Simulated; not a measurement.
# Ta2ZrV3, a composed functional: a self-consistent calculation at fixed positions

Program: an electronic-structure code (development build), plane waves with its own PAW datasets. The cell is a crystal's, with a point defect. It was generated, and needn't be a real material.

## Input

Lengths are in Å, energies in eV and positions fractional. Keys for the starting density, mixing and convergence are left out.

```yaml
crystal:
  lattice:
    - [0.028667, 3.62177, 3.648431]
    - [3.694481, -0.013428, 3.690525]
    - [3.68492, 3.654304, -0.003867]
  atoms:
    - { symbol: Ta, position: [0.004124, 0.985451, 0.008471] }
    - { symbol: Ta, position: [0.248884, 0.247941, 0.261778] }
    - { symbol: Zr, position: [0.626812, 0.614231, 0.629363] }
    - { symbol: V, position: [0.130608, 0.633137, 0.619056] }
    - { symbol: V, position: [0.635051, 0.622424, 0.109289] }
    - { symbol: V, position: [0.623832, 0.127228, 0.630527] }
kpoints:
  mp_grid: { grid: [3, 3, 3], shift: [0, 0, 0] }
magnetization:
  spin_polarized: false
scf:
  occupations: { method: fermi_dirac }
hamiltonian:
  pseudopotentials: { kind: paw }
  xc:
    exchange: pbe
    correlation: pbe
    exx: { coeff: 0.217, omega: 0.117 }
basis:
  ecutwfc: 420
```

## Result

The hybrid ran on the mesh above. Its free energy and density were then corrected to a 4×4×4 mesh, by adding the change that a PBE run showed between the two meshes.

- Free energy: -32783.2352 eV per cell, -5463.8725 eV per atom (its zero depends on the PAW datasets)
- Valence electrons: 77
- k-points at the start of the run: 14
- Spin: not polarised

Electrons near each atom are the smooth valence density's integral over a sphere (radii in Å: Ta 1.40, Zr 1.40, V 1.40). The spheres may overlap, only waves up to 11 Å⁻¹ are summed, and the values aren't ionic charges.

| Atom | Electrons |
|---|---|
| Ta 1 | 11.00 |
| Ta 2 | 11.01 |
| Zr 3 | 10.70 |
| V 4 | 12.52 |
| V 5 | 12.50 |
| V 6 | 12.48 |

Long-wave Fourier components of the smooth valence density, as its integral over the cell times exp(-iG·r), in electrons:

| h k l | d, Å | Re | Im |
|---|---|---|---|
| 0 1 0 | 4.255 | -4.18 | 4.61 |
| 0 0 1 | 4.241 | -3.89 | 4.46 |
| 1 1 1 | 4.235 | -6.79 | -6.29 |
| 1 0 0 | 4.191 | -3.73 | 4.00 |
| 0 1 1 | 3.675 | -0.47 | 2.91 |
| 1 1 0 | 3.671 | 0.82 | 2.53 |
| 1 0 1 | 3.644 | -0.92 | 2.09 |
| 1 2 1 | 2.611 | 13.1 | 0.02 |
| 0 1 -1 | 2.603 | 8.17 | 1.50 |
| 1 1 2 | 2.595 | 13.0 | -2.63 |
| 1 0 -1 | 2.584 | 8.21 | 2.67 |
| 1 -1 0 | 2.581 | 8.04 | -1.88 |
| 2 1 1 | 2.570 | 12.9 | -0.12 |
| 1 2 0 | 2.225 | 10.5 | 12.7 |

This state isn't known to be the ground state.
